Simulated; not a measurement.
# CrCaF6, r2SCAN +U: a self-consistent calculation at fixed positions

Program: an electronic-structure code (development build), plane waves with its own PAW datasets. The cell is strained, with displaced atoms. It was generated, and needn't be a real material.

## Input

Lengths are in Å, energies in eV and positions fractional. Keys for the starting density, mixing and convergence are left out.

```yaml
crystal:
  lattice:
    - [2.704239, 4.678439, 0.002373]
    - [-2.713595, 4.683841, 0.007592]
    - [-0.001496, -3.115673, 4.782487]
  atoms:
    - { symbol: Cr, position: [0.005689, 0.993477, 0.957577] }
    - { symbol: Ca, position: [0.485607, 0.538769, 0.48262] }
    - { symbol: F, position: [0.211467, 0.59647, 0.753477] }
    - { symbol: F, position: [0.942067, 0.21939, 0.799276] }
    - { symbol: F, position: [0.627412, 0.955482, 0.786934] }
    - { symbol: F, position: [0.782292, 0.349954, 0.205487] }
    - { symbol: F, position: [0.115966, 0.7985, 0.273284] }
    - { symbol: F, position: [0.377069, 0.095267, 0.265221] }
kpoints:
  mp_grid: { grid: [4, 4, 4], shift: [0.0, 0.0, 0.0] }
magnetization:
  spin_polarized: true
scf:
  occupations: { method: tetrahedron }
hamiltonian:
  pseudopotentials: { kind: paw }
  xc: r2scan
  hubbard:
    projectors: all-electron-ortho-atomic
    sites: [{ species: Cr, l: d, u_eff: 2.14 }]
basis:
  ecutwfc: 500
```

## Result

- Free energy: -10068.5174 eV per cell, -1258.5647 eV per atom (its zero depends on the PAW datasets)
- Valence electrons: 66
- k-points at the start of the run: 36
- Spin: collinear
- Total spin moment of the cell: about 2.0 μB

Electrons near each atom are the smooth valence density's integral over a sphere (radii in Å: Cr 1.40, Ca 1.40, F 0.96). The spheres may overlap, only waves up to 11 Å⁻¹ are summed, and the values aren't ionic charges. The spin moments are the program's own, from other spheres that don't overlap.

| Atom | Electrons | Spin moment, μB |
|---|---|---|
| Cr 1 | 14.31 | 1.59 |
| Ca 2 | 8.58 | 0.00 |
| F 3 | 6.69 | -0.01 |
| F 4 | 6.78 | -0.01 |
| F 5 | 6.72 | 0.00 |
| F 6 | 6.70 | -0.03 |
| F 7 | 6.74 | -0.02 |
| F 8 | 6.68 | -0.02 |

Eigenvalues of the Hubbard occupation matrices (spin up; spin down):

- Cr 1 3d: 0.29 0.33 0.35 0.96 0.96; 0.12 0.13 0.17 0.26 0.27

Long-wave Fourier components of the smooth valence density, as its integral over the cell times exp(-iG·r), in electrons:

| h k l | d, Å | Re | Im |
|---|---|---|---|
| 0 0 1 | 4.786 | 7.22 | 1.74 |
| 0 1 0 | 4.465 | 9.48 | -1.29 |
| 1 0 0 | 4.453 | 8.18 | -2.89 |
| 1 1 -1 | 4.448 | 10.7 | -0.15 |
| 1 1 0 | 3.925 | 20.4 | 0.24 |
| 1 0 -1 | 3.925 | 20.4 | -0.30 |
| 0 1 -1 | 3.923 | 18.1 | -6.30 |
| 0 1 1 | 2.855 | 11.9 | -2.31 |
| 1 0 1 | 2.849 | 11.9 | 7.98 |
| 1 1 -2 | 2.845 | 11.8 | -6.59 |
| 1 -1 0 | 2.709 | -1.79 | 2.16 |
| 1 2 -1 | 2.707 | -2.05 | -4.43 |
| 2 1 -1 | 2.702 | 0.78 | -2.91 |
| 1 1 1 | 2.450 | -1.27 | -1.90 |

This state isn't known to be the ground state.
